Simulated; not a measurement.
# NaFeO2, a composed functional: a self-consistent calculation at fixed positions

Program: an electronic-structure code (development build), plane waves with its own PAW datasets. The cell matches entry 1010644 of the Crystallography Open Database, at 0.971 times its volume per atom.

## Input

Lengths are in Å, energies in eV and positions fractional. Keys for the starting density, mixing and convergence are left out.

```yaml
crystal:
  lattice:
    - [5.53523562, 0.0, 0.0]
    - [4.72812103, 2.87813438, 0.0]
    - [4.72812103, 1.32590183, 2.55453599]
  atoms:
    - { symbol: Na, position: [0.0, 0.0, 0.0] }
    - { symbol: Fe, position: [0.5, 0.5, 0.5] }
    - { symbol: O, position: [0.222, 0.222, 0.222] }
    - { symbol: O, position: [0.778, 0.778, 0.778] }
kpoints:
  mp_grid: { grid: [7, 7, 7], shift: [0.5, 0.5, 0.5] }
magnetization:
  spin_polarized: false
scf:
  occupations: { method: fermi_dirac }
  lower_state_search: "off"
hamiltonian:
  pseudopotentials: { kind: paw }
  xc:
    exchange: { pbe: { weight: 1.0, kappa: 0.628, mu: 0.1715 } }
    correlation: lyp
basis:
  ecutwfc: 420
```

## Result

- Free energy: -7070.4239 eV per cell, -1767.6060 eV per atom (its zero depends on the PAW datasets)
- Energy extrapolated to zero smearing: -7070.3538 eV per cell
- Valence electrons: 37
- k-points at the start of the run: 44
- Spin: not polarised

Electrons near each atom are the smooth valence density's integral over a sphere (radii in Å: Na 1.40, Fe 1.40, O 0.95). The spheres may overlap, only waves up to 11 Å⁻¹ are summed, and the values aren't ionic charges.

| Atom | Electrons |
|---|---|
| Na 1 | 8.43 |
| Fe 2 | 16.84 |
| O 3 | 5.71 |
| O 4 | 5.71 |

Long-wave Fourier components of the smooth valence density, as its integral over the cell times exp(-iG·r), in electrons:

| h k l | d, Å | Re | Im |
|---|---|---|---|
| 1 1 1 | 5.259 | -11.7 | 0.00 |
| 2 2 2 | 2.630 | 12.6 | 0.00 |
| 0 0 1 | 2.554 | -2.73 | 0.00 |
| 0 1 0 | 2.554 | -2.73 | 0.00 |
| 1 0 0 | 2.554 | -2.73 | 0.00 |
| 0 1 1 | 2.460 | 8.88 | 0.00 |
| 1 0 1 | 2.460 | 8.88 | 0.00 |
| 1 1 0 | 2.460 | 8.88 | 0.00 |
| 1 1 2 | 2.164 | 19.8 | 0.00 |
| 1 2 1 | 2.164 | 19.8 | 0.00 |
| 2 1 1 | 2.164 | 19.8 | 0.00 |
| 1 2 2 | 2.001 | 1.50 | 0.00 |
| 2 1 2 | 2.001 | 1.50 | 0.00 |
| 2 2 1 | 2.001 | 1.50 | 0.00 |

This state isn't known to be the ground state.
